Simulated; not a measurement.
# Si2Ni2Ce, PBE: a self-consistent calculation at fixed positions

Program: an electronic-structure code (development build), plane waves with its own PAW datasets. The cell matches entry 1540265 of the Crystallography Open Database, at 1.046 times its volume per atom.

## Input

Lengths are in Å, energies in eV and positions fractional. Keys for the starting density, mixing and convergence are left out.

```yaml
crystal:
  lattice:
    - [0.0, 4.096572, 0.0]
    - [4.096572, 0.0, 0.0]
    - [2.048286, 2.048286, -4.863093]
  atoms:
    - { symbol: Si, position: [0.371, 0.371, 0.258] }
    - { symbol: Si, position: [0.629, 0.629, 0.742] }
    - { symbol: Ni, position: [0.75, 0.25, 0.5] }
    - { symbol: Ni, position: [0.25, 0.75, 0.5] }
    - { symbol: Ce, position: [0.0, 0.0, 0.0] }
kpoints:
  mp_grid: { grid: [5, 5, 4], shift: [0.5, 0.5, 0.0] }
magnetization:
  spin_polarized: false
scf:
  occupations: { method: fermi_dirac }
  lower_state_search: "off"
hamiltonian:
  pseudopotentials: { kind: paw }
  xc: pbe
basis:
  ecutwfc: 420
```

## Result

- Free energy: -19530.7290 eV per cell, -3906.1458 eV per atom (its zero depends on the PAW datasets)
- Energy extrapolated to zero smearing: -19530.6127 eV per cell
- Valence electrons: 56
- k-points at the start of the run: 33
- Spin: not polarised

Electrons near each atom are the smooth valence density's integral over a sphere (radii in Å: Si 1.40, Ni 1.38, Ce 1.40). The spheres may overlap, only waves up to 11 Å⁻¹ are summed, and the values aren't ionic charges.

| Atom | Electrons |
|---|---|
| Si 1 | 3.58 |
| Si 2 | 3.58 |
| Ni 3 | 17.83 |
| Ni 4 | 17.83 |
| Ce 5 | 9.36 |

Long-wave Fourier components of the smooth valence density, as its integral over the cell times exp(-iG·r), in electrons:

| h k l | d, Å | Re | Im |
|---|---|---|---|
| 0 0 1 | 4.863 | -24.3 | 0.00 |
| 0 1 0 | 3.775 | 3.82 | 0.00 |
| 0 1 1 | 3.775 | 3.82 | 0.00 |
| 1 0 0 | 3.775 | 3.82 | 0.00 |
| 1 0 1 | 3.775 | 3.82 | 0.00 |
| 1 1 1 | 2.897 | -20.7 | 0.00 |
| 1 -1 0 | 2.897 | -20.7 | 0.00 |
| 0 1 2 | 2.542 | 4.11 | 0.00 |
| 0 1 -1 | 2.542 | 4.11 | 0.00 |
| 1 0 2 | 2.542 | 4.11 | 0.00 |
| 1 0 -1 | 2.542 | 4.11 | 0.00 |
| 1 1 0 | 2.489 | 27.5 | 0.00 |
| 1 1 2 | 2.489 | 27.5 | 0.00 |
| 1 -1 1 | 2.489 | 27.5 | 0.00 |

This state isn't known to be the ground state.
